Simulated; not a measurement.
# Co2F6, PBEsol +U: a self-consistent calculation at fixed positions

Program: an electronic-structure code (development build), plane waves with its own PAW datasets. The cell is a known structure type with other elements put in, at an estimated volume. It was generated, and needn't be a real material.

## Input

Lengths are in Å, energies in eV and positions fractional. Keys for the starting density, mixing and convergence are left out.

```yaml
crystal:
  lattice:
    - [0.0, 3.77399637, 3.77399637]
    - [3.77399637, 0.0, 3.77399637]
    - [3.77399637, 3.77399637, 0.0]
  symmetry: { detect: false, time_reversal: true }
  atoms:
    - { symbol: Co, position: [0.0, 0.0, 0.0], spin: 4.0 }
    - { symbol: Co, position: [0.5, 0.5, 0.5], spin: -4.0 }
    - { symbol: F, position: [0.75, 0.25, 0.25] }
    - { symbol: F, position: [0.25, 0.75, 0.75] }
    - { symbol: F, position: [0.25, 0.75, 0.25] }
    - { symbol: F, position: [0.75, 0.25, 0.75] }
    - { symbol: F, position: [0.25, 0.25, 0.75] }
    - { symbol: F, position: [0.75, 0.75, 0.25] }
kpoints:
  mp_grid: { grid: [4, 4, 4], shift: [0.0, 0.0, 0.0] }
magnetization:
  spin_polarized: true
scf:
  occupations: { method: fermi_dirac, width: 0.0839 }
  lower_state_search: "off"
hamiltonian:
  pseudopotentials: { kind: paw }
  xc: pbesol
  hubbard:
    projectors: all-electron-ortho-atomic
    sites: [{ l: d, u_eff: 4.59, site: 0 }, { l: d, u_eff: 4.59, site: 1 }]
basis:
  ecutwfc: 420
```

## Result

- Free energy: -14982.0287 eV per cell, -1872.7536 eV per atom (its zero depends on the PAW datasets)
- Energy extrapolated to zero smearing: -14982.0287 eV per cell
- Valence electrons: 76
- k-points at the start of the run: 36
- Spin: collinear
- Total spin moment of the cell: about 0.0 μB

Electrons near each atom are the smooth valence density's integral over a sphere (radii in Å: Co 1.39, F 0.96). The spheres may overlap, only waves up to 11 Å⁻¹ are summed, and the values aren't ionic charges. The spin moments are the program's own, from other spheres that don't overlap.

| Atom | Electrons | Spin moment, μB |
|---|---|---|
| Co 1 | 17.31 | 3.04 |
| Co 2 | 17.31 | -3.04 |
| F 3 | 6.72 | 0.03 |
| F 4 | 6.72 | 0.03 |
| F 5 | 6.73 | 0.00 |
| F 6 | 6.73 | 0.00 |
| F 7 | 6.72 | -0.03 |
| F 8 | 6.72 | -0.03 |

Long-wave Fourier components of the smooth valence density, as the integral over the cell of the density times exp(-iG·r), in electrons:

| h k l | d, Å | Re | Im |
|---|---|---|---|
| 0 1 0 | 4.358 | 0.02 | 0.00 |
| 1 1 1 | 4.358 | -0.03 | 0.00 |
| 0 1 1 | 3.774 | 38.7 | 0.00 |
| 1 0 1 | 3.774 | 38.7 | 0.00 |
| 1 1 0 | 3.774 | 38.7 | 0.00 |
| 0 1 -1 | 2.669 | 12.6 | 0.00 |
| 1 0 -1 | 2.669 | 12.7 | 0.00 |
| 1 1 2 | 2.669 | 12.6 | 0.00 |
| 1 -1 0 | 2.669 | 12.8 | 0.00 |
| 1 2 1 | 2.669 | 12.7 | 0.00 |
| 2 1 1 | 2.669 | 12.8 | 0.00 |
| 0 1 2 | 2.276 | 0.04 | 0.00 |
| 0 2 1 | 2.276 | 0.12 | 0.00 |
| 1 1 -1 | 2.276 | -0.03 | 0.00 |

This state isn't known to be the ground state.
